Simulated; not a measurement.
# Te2Dy6Fe, LDA: a self-consistent calculation at fixed positions

Program: an electronic-structure code (development build), plane waves with its own PAW datasets. The cell is disordered. It was generated, and needn't be a real material.

## Input

Lengths are in Å, energies in eV and positions fractional. Keys for the starting density, mixing and convergence are left out.

```yaml
crystal:
  lattice:
    - [7.191276, -0.739209, -0.604514]
    - [-0.853686, 5.698917, -2.082826]
    - [-0.418342, 1.486605, 5.323222]
  atoms:
    - { symbol: Te, position: [0.268496, 0.059646, 0.39809] }
    - { symbol: Te, position: [0.643354, 0.912263, 0.342984] }
    - { symbol: Dy, position: [0.925407, 0.216551, 0.748479] }
    - { symbol: Dy, position: [0.580987, 0.469181, 0.658002] }
    - { symbol: Dy, position: [0.059212, 0.758951, 0.763787] }
    - { symbol: Fe, position: [0.181893, 0.436517, 0.479987] }
    - { symbol: Dy, position: [0.51693, 0.954061, 0.822507] }
    - { symbol: Dy, position: [0.359759, 0.526812, 0.084197] }
    - { symbol: Dy, position: [0.763499, 0.37595, 0.201537] }
kpoints:
  mp_grid: { grid: [3, 3, 4], shift: [0.0, 0.0, 0.5] }
magnetization:
  spin_polarized: false
scf:
  occupations: { method: methfessel_paxton, width: 0.0721 }
  lower_state_search: "off"
hamiltonian:
  pseudopotentials: { kind: paw }
  xc: lda
basis:
  ecutwfc: 420
```

## Result

- Free energy: -80397.8141 eV per cell, -8933.0905 eV per atom (its zero depends on the PAW datasets)
- Energy extrapolated to zero smearing: -80397.7953 eV per cell
- Valence electrons: 168
- k-points at the start of the run: 18
- Spin: not polarised

Electrons near each atom are the smooth valence density's integral over a sphere (radii in Å: Te 1.40, Dy 1.40, Fe 1.40). The spheres may overlap, only waves up to 11 Å⁻¹ are summed, and the values aren't ionic charges.

| Atom | Electrons |
|---|---|
| Te 1 | 14.21 |
| Te 2 | 14.33 |
| Dy 3 | 18.13 |
| Dy 4 | 18.15 |
| Dy 5 | 18.01 |
| Fe 6 | 15.61 |
| Dy 7 | 18.19 |
| Dy 8 | 18.11 |
| Dy 9 | 18.08 |

Long-wave Fourier components of the smooth valence density, as the integral over the cell of the density times exp(-iG·r), in electrons:

| h k l | d, Å | Re | Im |
|---|---|---|---|
| 1 0 0 | 6.957 | -15.1 | -0.25 |
| 0 1 0 | 5.963 | -14.4 | -10.9 |
| 0 0 1 | 5.418 | -13.1 | 17.7 |
| 1 -1 0 | 5.120 | -15.2 | 14.1 |
| 1 0 -1 | 4.763 | -5.64 | -6.57 |
| 0 1 -1 | 4.244 | 4.88 | 0.08 |
| 1 1 0 | 4.102 | 10.4 | -4.55 |
| 1 0 1 | 3.912 | -7.89 | 19.2 |
| 1 -1 -1 | 3.828 | -15.1 | 9.06 |
| 0 1 1 | 3.811 | -11.8 | 17.8 |
| 1 -1 1 | 3.623 | -6.15 | -0.70 |
| 1 1 -1 | 3.623 | 21.0 | -7.74 |
| 2 0 0 | 3.478 | 2.26 | -14.2 |
| 2 -1 0 | 3.343 | -4.35 | -21.4 |

This state isn't known to be the ground state. Spin polarisation was switched off, and a magnetic state may lie much lower.
